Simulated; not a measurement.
# YGe2Rh2, PBE0: a self-consistent calculation at fixed positions

Program: an electronic-structure code (development build), plane waves with its own PAW datasets. The cell is strained, with displaced atoms. It was generated, and needn't be a real material.

## Input

Lengths are in Å, energies in eV and positions fractional. Keys for the starting density, mixing and convergence are left out.

```yaml
crystal:
  lattice:
    - [0.04918, 4.152551, -0.112438]
    - [3.873185, 0.04918, 0.019449]
    - [1.936991, 2.240721, -5.182581]
  atoms:
    - { symbol: "Y", position: [0.997693, 0.967089, 0.00923] }
    - { symbol: Ge, position: [0.410486, 0.361032, 0.242932] }
    - { symbol: Ge, position: [0.552904, 0.617941, 0.77026] }
    - { symbol: Rh, position: [0.816073, 0.293235, 0.51231] }
    - { symbol: Rh, position: [0.2392, 0.710939, 0.535749] }
kpoints:
  mp_grid: { grid: [3, 3, 2], shift: [0, 0, 0] }
magnetization:
  spin_polarized: false
scf:
  occupations: { method: fermi_dirac }
hamiltonian:
  pseudopotentials: { kind: paw }
  xc: pbe0
basis:
  ecutwfc: 420
```

## Result

The hybrid ran on the mesh above. Its free energy and density were then corrected to a 5×5×4 mesh, by adding the change that a PBE run showed between the two meshes.

- Free energy: -25254.4644 eV per cell, -5050.8929 eV per atom (its zero depends on the PAW datasets)
- Valence electrons: 73
- k-points at the start of the run: 10
- Spin: not polarised

Electrons near each atom are the smooth valence density's integral over a sphere (radii in Å: Y 1.40, Ge 1.40, Rh 1.40). The spheres may overlap, only waves up to 11 Å⁻¹ are summed, and the values aren't ionic charges.

| Atom | Electrons |
|---|---|
| Y 1 | 8.85 |
| Ge 2 | 13.47 |
| Ge 3 | 13.76 |
| Rh 4 | 16.73 |
| Rh 5 | 16.73 |

Long-wave Fourier components of the smooth valence density, as its integral over the cell times exp(-iG·r), in electrons:

| h k l | d, Å | Re | Im |
|---|---|---|---|
| 0 0 1 | 5.130 | -18.2 | 3.78 |
| 1 0 1 | 3.920 | -8.45 | 0.28 |
| 1 0 0 | 3.774 | -6.91 | -3.19 |
| 0 1 0 | 3.636 | -14.9 | 0.42 |
| 0 1 1 | 3.610 | -5.86 | -0.18 |
| 1 1 1 | 2.866 | 5.28 | 9.66 |
| 1 -1 0 | 2.796 | 2.04 | 3.20 |
| 1 0 2 | 2.712 | 21.1 | -0.81 |
| 0 1 -1 | 2.577 | 21.7 | 3.21 |
| 1 0 -1 | 2.571 | 4.58 | 1.41 |
| 0 0 2 | 2.565 | 4.28 | -4.48 |
| 0 1 2 | 2.550 | 12.0 | 0.88 |
| 1 1 2 | 2.534 | 16.7 | -7.90 |
| 1 -1 1 | 2.502 | 16.3 | -6.56 |

This state isn't known to be the ground state.
